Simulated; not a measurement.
# GaPd, PBE: a self-consistent calculation at fixed positions

Program: an electronic-structure code (development build), plane waves with its own PAW datasets. The cell is a known structure type with other elements put in, then strained and with its atoms displaced. It was generated, and needn't be a real material.

## Input

Lengths are in Å, energies in eV and positions fractional. Keys for the starting density, mixing and convergence are left out.

```yaml
crystal:
  lattice:
    - [-0.022955, 2.792449, 2.77194]
    - [2.76988, -0.008038, 2.757022]
    - [2.746248, 2.7539, 0.015595]
  atoms:
    - { symbol: Ga, position: [0.015029, 0.972054, 0.019979] }
    - { symbol: Pd, position: [0.2797, 0.24932, 0.207432] }
kpoints:
  mp_grid: { grid: [6, 6, 6], shift: [0.0, 0.0, 0.5] }
magnetization:
  spin_polarized: false
scf:
  occupations: { method: fermi_dirac }
  lower_state_search: "off"
hamiltonian:
  pseudopotentials: { kind: paw }
  xc: pbe
basis:
  ecutwfc: 420
```

## Result

- Free energy: -10755.8694 eV per cell, -5377.9347 eV per atom (its zero depends on the PAW datasets)
- Energy extrapolated to zero smearing: -10755.8598 eV per cell
- Valence electrons: 31
- k-points at the start of the run: 108
- Spin: not polarised

Electrons near each atom are the smooth valence density's integral over a sphere (radii in Å: Ga 1.40, Pd 1.40). The spheres may overlap, only waves up to 11 Å⁻¹ are summed, and the values aren't ionic charges.

| Atom | Electrons |
|---|---|
| Ga 1 | 12.29 |
| Pd 2 | 17.43 |

Long-wave Fourier components of the smooth valence density, as the integral over the cell of the density times exp(-iG·r), in electrons:

| h k l | d, Å | Re | Im |
|---|---|---|---|
| 1 0 0 | 3.225 | 7.06 | -13.0 |
| 0 1 0 | 3.202 | 9.24 | -10.6 |
| 1 1 1 | 3.190 | 8.27 | 11.7 |
| 0 0 1 | 3.166 | 12.4 | -12.9 |
| 1 0 1 | 2.777 | -2.42 | -2.79 |
| 0 1 1 | 2.769 | -1.84 | -2.49 |
| 1 1 0 | 2.757 | -2.06 | 2.67 |
| 1 -1 0 | 1.978 | 13.8 | -3.22 |
| 2 1 1 | 1.967 | 14.0 | -1.68 |
| 1 2 1 | 1.954 | 13.9 | 1.53 |
| 1 0 -1 | 1.953 | 13.3 | -2.92 |
| 0 1 -1 | 1.946 | 13.4 | 0.18 |
| 1 1 2 | 1.944 | 13.4 | 1.30 |
| 2 0 1 | 1.686 | 6.23 | 3.59 |

This state isn't known to be the ground state.
